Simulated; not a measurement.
# LuS2Na, PBEsol: a self-consistent calculation at fixed positions

Program: an electronic-structure code (development build), plane waves with its own PAW datasets. The cell matches entry 4030533 of the Crystallography Open Database, at 0.972 times its volume per atom.

## Input

Lengths are in Å, energies in eV and positions fractional. Keys for the starting density, mixing and convergence are left out.

```yaml
crystal:
  lattice:
    - [1.925575, 3.335193, 0.0]
    - [-1.925575, 3.335193, 0.0]
    - [0.0, -2.223459, 6.507516]
  atoms:
    - { symbol: Lu, position: [0.0, 0.0, 0.0] }
    - { symbol: S, position: [0.25716, 0.25716, 0.77148] }
    - { symbol: S, position: [0.74284, 0.74284, 0.22852] }
    - { symbol: Na, position: [0.5, 0.5, 0.5] }
kpoints:
  mp_grid: { grid: [6, 6, 3], shift: [0.5, 0.5, 0.5] }
magnetization:
  spin_polarized: false
scf:
  occupations: { method: fermi_dirac }
  lower_state_search: "off"
hamiltonian:
  pseudopotentials: { kind: paw }
  xc: pbesol
basis:
  ecutwfc: 420
```

## Result

- Free energy: -17864.5424 eV per cell, -4466.1356 eV per atom (its zero depends on the PAW datasets)
- Energy extrapolated to zero smearing: -17864.5424 eV per cell
- Valence electrons: 46
- k-points at the start of the run: 33
- Spin: not polarised

Electrons near each atom are the smooth valence density's integral over a sphere (radii in Å: Lu 1.40, S 1.32, Na 1.40). The spheres may overlap, only waves up to 11 Å⁻¹ are summed, and the values aren't ionic charges.

| Atom | Electrons |
|---|---|
| Lu 1 | 22.93 |
| S 2 | 5.42 |
| S 3 | 5.42 |
| Na 4 | 8.32 |

Long-wave Fourier components of the smooth valence density, as its integral over the cell times exp(-iG·r), in electrons:

| h k l | d, Å | Re | Im |
|---|---|---|---|
| 0 0 1 | 6.508 | 15.8 | 0.00 |
| 0 1 0 | 3.288 | 10.8 | 0.00 |
| 1 0 0 | 3.288 | 10.8 | 0.00 |
| 1 1 -1 | 3.288 | 10.8 | 0.00 |
| 0 0 2 | 3.254 | 19.0 | 0.00 |
| 0 1 -1 | 3.156 | 18.6 | 0.00 |
| 1 1 0 | 3.156 | 18.6 | 0.00 |
| 1 0 -1 | 3.156 | 18.6 | 0.00 |
| 0 1 1 | 2.754 | 27.2 | 0.00 |
| 1 0 1 | 2.754 | 27.2 | 0.00 |
| 1 1 -2 | 2.754 | 27.2 | 0.00 |
| 0 1 -2 | 2.536 | 8.36 | 0.00 |
| 1 1 1 | 2.536 | 8.36 | 0.00 |
| 1 0 -2 | 2.536 | 8.36 | 0.00 |

This state isn't known to be the ground state.
